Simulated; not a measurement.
# CrF3, PBEsol +U: a self-consistent calculation at fixed positions

Program: an electronic-structure code (development build), plane waves with its own PAW datasets. The cell is a known structure type with other elements put in, at an estimated volume. It was generated, and needn't be a real material.

## Input

Lengths are in Å, energies in eV and positions fractional. Keys for the starting density, mixing and convergence are left out.

```yaml
crystal:
  lattice:
    - [3.77856947, 0.0, 0.0]
    - [0.0, 3.77856947, 0.0]
    - [0.0, 0.0, 3.77856947]
  atoms:
    - { symbol: Cr, position: [0.0, 0.0, 0.0], spin: 3.0 }
    - { symbol: F, position: [0.5, 0.0, 0.0] }
    - { symbol: F, position: [0.0, 0.5, 0.0] }
    - { symbol: F, position: [0.0, 0.0, 0.5] }
kpoints:
  mp_grid: { grid: [5, 5, 5], shift: [0.0, 0.0, 0.0] }
magnetization:
  spin_polarized: true
scf:
  occupations: { method: fermi_dirac }
hamiltonian:
  pseudopotentials: { kind: paw }
  xc: pbesol
  hubbard:
    projectors: all-electron-ortho-atomic
    sites: [{ species: Cr, l: d, u_eff: 3.88 }]
basis:
  ecutwfc: 420
```

## Result

- Free energy: -5750.3292 eV per cell, -1437.5823 eV per atom (its zero depends on the PAW datasets)
- Energy extrapolated to zero smearing: -5750.3292 eV per cell
- Valence electrons: 35
- k-points at the start of the run: 10
- Spin: collinear
- Total spin moment of the cell: about 3.0 μB

Electrons near each atom are the smooth valence density's integral over a sphere (radii in Å: Cr 1.40, F 0.96). The spheres may overlap, only waves up to 11 Å⁻¹ are summed, and the values aren't ionic charges. The spin moments are the program's own, from other spheres that don't overlap.

| Atom | Electrons | Spin moment, μB |
|---|---|---|
| Cr 1 | 14.36 | 2.36 |
| F 2 | 6.77 | 0.02 |
| F 3 | 6.77 | 0.02 |
| F 4 | 6.77 | 0.02 |

Eigenvalues of the Hubbard occupation matrices (spin up; spin down):

- Cr 1 3d: 0.24 0.24 0.97 0.97 0.97; 0.09 0.09 0.09 0.19 0.19

Long-wave Fourier components of the smooth valence density, as the integral over the cell of the density times exp(-iG·r), in electrons:

| h k l | d, Å | Re | Im |
|---|---|---|---|
| 0 0 1 | 3.779 | 16.3 | 0.00 |
| 0 1 0 | 3.779 | 16.3 | 0.00 |
| 1 0 0 | 3.779 | 16.3 | 0.00 |
| 0 1 1 | 2.672 | 3.34 | 0.00 |
| 0 1 -1 | 2.672 | 3.34 | 0.00 |
| 1 0 1 | 2.672 | 3.34 | 0.00 |
| 1 0 -1 | 2.672 | 3.34 | 0.00 |
| 1 1 0 | 2.672 | 3.34 | 0.00 |
| 1 -1 0 | 2.672 | 3.34 | 0.00 |
| 1 1 1 | 2.182 | -5.83 | 0.00 |
| 1 1 -1 | 2.182 | -5.83 | 0.00 |
| 1 -1 1 | 2.182 | -5.83 | 0.00 |
| 1 -1 -1 | 2.182 | -5.83 | 0.00 |
| 0 0 2 | 1.889 | 17.4 | 0.00 |

This state isn't known to be the ground state.
